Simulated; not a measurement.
# Cu2Ge8Zr4, a composed functional: a self-consistent calculation at fixed positions

Program: an electronic-structure code (development build), plane waves with its own PAW datasets. The cell is a known structure type with other elements put in, then strained and with its atoms displaced. It was generated, and needn't be a real material.

## Input

Lengths are in Å, energies in eV and positions fractional. Keys for the starting density, mixing and convergence are left out.

```yaml
crystal:
  lattice:
    - [3.592377, 0.123141, 0.092009]
    - [1.256503, -16.629583, -0.056222]
    - [-0.091789, -0.023269, -3.560239]
  atoms:
    - { symbol: Cu, position: [0.752896, 0.499527, 0.748716] }
    - { symbol: Cu, position: [0.258693, 0.501574, 0.267532] }
    - { symbol: Ge, position: [0.482637, 0.048951, 0.743866] }
    - { symbol: Ge, position: [0.526684, 0.94961, 0.265433] }
    - { symbol: Ge, position: [0.201726, 0.590566, 0.758229] }
    - { symbol: Ge, position: [0.803171, 0.409771, 0.270554] }
    - { symbol: Ge, position: [0.882417, 0.228675, 0.766276] }
    - { symbol: Ge, position: [0.111707, 0.766221, 0.229297] }
    - { symbol: Ge, position: [0.626309, 0.765854, 0.751579] }
    - { symbol: Ge, position: [0.395933, 0.228699, 0.224253] }
    - { symbol: Zr, position: [0.335395, 0.350191, 0.745738] }
    - { symbol: Zr, position: [0.681949, 0.649447, 0.231037] }
    - { symbol: Zr, position: [0.038919, 0.900421, 0.743906] }
    - { symbol: Zr, position: [0.943418, 0.105219, 0.264269] }
kpoints:
  mp_grid: { grid: [5, 1, 5], shift: [0.5, 0.0, 0.0] }
magnetization:
  spin_polarized: false
scf:
  occupations: { method: fermi_dirac }
  lower_state_search: "off"
hamiltonian:
  pseudopotentials: { kind: paw }
  xc: { exchange: r2scan, correlation: pbesol }
basis:
  ecutwfc: 500
```

## Result

- Free energy: -64550.1554 eV per cell, -4610.7254 eV per atom (its zero depends on the PAW datasets)
- Energy extrapolated to zero smearing: -64550.0848 eV per cell
- Valence electrons: 198
- k-points at the start of the run: 13
- Spin: not polarised

Electrons near each atom are the smooth valence density's integral over a sphere (radii in Å: Cu 1.40, Ge 1.40, Zr 1.40). The spheres may overlap, only waves up to 11 Å⁻¹ are summed, and the values aren't ionic charges.

| Atom | Electrons |
|---|---|
| Cu 1 | 19.26 |
| Cu 2 | 19.24 |
| Ge 3 | 13.51 |
| Ge 4 | 13.54 |
| Ge 5 | 13.64 |
| Ge 6 | 13.63 |
| Ge 7 | 13.54 |
| Ge 8 | 13.50 |
| Ge 9 | 13.50 |
| Ge 10 | 13.52 |
| Zr 11 | 10.33 |
| Zr 12 | 10.45 |
| Zr 13 | 10.26 |
| Zr 14 | 10.31 |

Long-wave Fourier components of the smooth valence density, as its integral over the cell times exp(-iG·r), in electrons:

| h k l | d, Å | Re | Im |
|---|---|---|---|
| 0 1 0 | 16.662 | -23.3 | 0.03 |
| 0 2 0 | 8.331 | 17.2 | -2.02 |
| 0 3 0 | 5.554 | -22.5 | 0.13 |
| 0 4 0 | 4.165 | 38.7 | 3.34 |
| 1 0 0 | 3.588 | -7.85 | 3.13 |
| 0 0 1 | 3.557 | -0.08 | 0.41 |
| 1 1 0 | 3.538 | -7.80 | 2.61 |
| 0 1 1 | 3.485 | -1.10 | 0.67 |
| 1 -1 0 | 3.478 | -12.9 | -0.37 |
| 0 1 -1 | 3.471 | 2.26 | 0.53 |
| 1 2 0 | 3.346 | -13.7 | -0.92 |
| 0 5 0 | 3.332 | -1.26 | 3.49 |
| 0 2 1 | 3.283 | -2.62 | -2.55 |
| 0 2 -1 | 3.259 | -12.8 | -3.51 |

This state isn't known to be the ground state.
